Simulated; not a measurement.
# MnO6AlCe2, r2SCAN: a self-consistent calculation at fixed positions

Program: an electronic-structure code (development build), plane waves with its own PAW datasets. The cell is a known structure type with other elements put in, at an estimated volume. It was generated, and needn't be a real material.

## Input

Lengths are in Å, energies in eV and positions fractional. Keys for the starting density, mixing and convergence are left out.

```yaml
crystal:
  lattice:
    - [0.0, 3.919705, 3.919705]
    - [3.919705, 0.0, 3.919705]
    - [3.919705, 3.919705, 0.0]
  atoms:
    - { symbol: Mn, position: [0.0, 0.0, 0.0] }
    - { symbol: O, position: [0.7357, 0.2643, 0.2643] }
    - { symbol: O, position: [0.2643, 0.7357, 0.2643] }
    - { symbol: O, position: [0.2643, 0.7357, 0.7357] }
    - { symbol: O, position: [0.7357, 0.2643, 0.7357] }
    - { symbol: O, position: [0.2643, 0.2643, 0.7357] }
    - { symbol: O, position: [0.7357, 0.7357, 0.2643] }
    - { symbol: Al, position: [0.5, 0.5, 0.5] }
    - { symbol: Ce, position: [0.25, 0.25, 0.25] }
    - { symbol: Ce, position: [0.75, 0.75, 0.75] }
kpoints:
  mp_grid: { grid: [4, 4, 4], shift: [0.0, 0.0, 0.0] }
magnetization:
  spin_polarized: false
scf:
  occupations: { method: fermi_dirac }
  lower_state_search: standard
hamiltonian:
  pseudopotentials: { kind: paw }
  xc: r2scan
basis:
  ecutwfc: 500
```

## Result

- Free energy: -21048.1279 eV per cell, -2104.8128 eV per atom (its zero depends on the PAW datasets)
- Energy extrapolated to zero smearing: -21047.8390 eV per cell
- Valence electrons: 78
- k-points at the start of the run: 8
- Spin: not polarised

Electrons near each atom are the smooth valence density's integral over a sphere (radii in Å: Mn 1.40, O 0.95, Al 1.40, Ce 1.40). The spheres may overlap, only waves up to 11 Å⁻¹ are summed, and the values aren't ionic charges.

| Atom | Electrons |
|---|---|
| Mn 1 | 14.75 |
| O 2 | 5.74 |
| O 3 | 5.74 |
| O 4 | 5.74 |
| O 5 | 5.74 |
| O 6 | 5.74 |
| O 7 | 5.74 |
| Al 8 | 4.56 |
| Ce 9 | 9.06 |
| Ce 10 | 9.06 |

Long-wave Fourier components of the smooth valence density, as its integral over the cell times exp(-iG·r), in electrons:

| h k l | d, Å | Re | Im |
|---|---|---|---|
| 0 1 0 | 4.526 | 8.15 | 0.00 |
| 1 0 0 | 4.526 | 8.15 | 0.00 |
| 1 1 1 | 4.526 | 8.15 | 0.00 |
| 0 0 1 | 4.526 | 8.15 | 0.00 |
| 1 1 0 | 3.920 | 10.4 | 0.00 |
| 0 1 1 | 3.920 | 10.4 | 0.00 |
| 1 0 1 | 3.920 | 10.4 | 0.00 |
| 1 -1 0 | 2.772 | 9.65 | 0.00 |
| 0 1 -1 | 2.772 | 9.65 | 0.00 |
| 1 0 -1 | 2.772 | 9.65 | 0.00 |
| 1 2 1 | 2.772 | 9.65 | 0.00 |
| 2 1 1 | 2.772 | 9.65 | 0.00 |
| 1 1 2 | 2.772 | 9.65 | 0.00 |
| 0 2 1 | 2.364 | 9.32 | 0.00 |

This state isn't known to be the ground state.
